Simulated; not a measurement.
# Tb2Br2O4H4, r2SCAN: a self-consistent calculation at fixed positions

Program: an electronic-structure code (development build), plane waves with its own PAW datasets. The cell is a known structure type with other elements put in, at an estimated volume. It was generated, and needn't be a real material.

## Input

Lengths are in Å, energies in eV and positions fractional. Keys for the starting density, mixing and convergence are left out.

```yaml
crystal:
  lattice:
    - [6.242656, 0.0, 0.0]
    - [0.0, 3.89889, 0.0]
    - [-2.714075, 0.0, 6.299583]
  atoms:
    - { symbol: Tb, position: [0.31163, 0.25, 0.13384] }
    - { symbol: Tb, position: [0.68837, 0.75, 0.86616] }
    - { symbol: Br, position: [0.2465, 0.75, 0.4404] }
    - { symbol: Br, position: [0.7535, 0.25, 0.5596] }
    - { symbol: O, position: [0.0995, 0.75, 0.9196] }
    - { symbol: O, position: [0.9005, 0.25, 0.0804] }
    - { symbol: H, position: [0.1131, 0.75, 0.781] }
    - { symbol: H, position: [0.8869, 0.25, 0.219] }
    - { symbol: O, position: [0.5752, 0.75, 0.1665] }
    - { symbol: O, position: [0.4248, 0.25, 0.8335] }
    - { symbol: H, position: [0.7117, 0.75, 0.3033] }
    - { symbol: H, position: [0.2883, 0.25, 0.6967] }
kpoints:
  mp_grid: { grid: [3, 5, 3], shift: [0.0, 0.0, 0.0] }
magnetization:
  spin_polarized: false
scf:
  occupations: { method: tetrahedron }
hamiltonian:
  pseudopotentials: { kind: paw }
  xc: r2scan
total_charge: 1
basis:
  ecutwfc: 500
```

## Result

- Free energy: -27847.0419 eV per cell, -2320.5868 eV per atom (its zero depends on the PAW datasets)
- Valence electrons: 79
- k-points at the start of the run: 15
- Spin: not polarised

Electrons near each atom are the smooth valence density's integral over a sphere (radii in Å: Tb 1.40, Br 1.40, O 0.95, H 0.66). The spheres may overlap, only waves up to 11 Å⁻¹ are summed, and the values aren't ionic charges.

| Atom | Electrons |
|---|---|
| Tb 1 | 16.51 |
| Tb 2 | 16.51 |
| Br 3 | 6.03 |
| Br 4 | 6.03 |
| O 5 | 5.80 |
| O 6 | 5.80 |
| H 7 | 1.00 |
| H 8 | 1.00 |
| O 9 | 5.81 |
| O 10 | 5.81 |
| H 11 | 1.00 |
| H 12 | 1.00 |

Long-wave Fourier components of the smooth valence density, as its integral over the cell times exp(-iG·r), in electrons:

| h k l | d, Å | Re | Im |
|---|---|---|---|
| 0 0 1 | 6.300 | 26.6 | 0.00 |
| 1 0 0 | 5.733 | -11.9 | 0.00 |
| 1 0 -1 | 5.447 | 10.8 | 0.00 |
| 1 0 1 | 3.591 | -15.8 | 0.00 |
| 1 0 -2 | 3.383 | 19.1 | 0.00 |
| 0 1 1 | 3.315 | -12.3 | 0.00 |
| 0 1 -1 | 3.315 | 12.3 | 0.00 |
| 1 1 0 | 3.224 | -15.0 | 0.00 |
| 1 -1 0 | 3.224 | 15.0 | 0.00 |
| 1 1 -1 | 3.170 | -12.3 | 0.00 |
| 1 -1 -1 | 3.170 | 12.3 | 0.00 |
| 0 0 2 | 3.150 | 0.36 | 0.00 |
| 2 0 -1 | 3.115 | -10.5 | 0.00 |
| 2 0 0 | 2.867 | -13.8 | 0.00 |

This state isn't known to be the ground state.
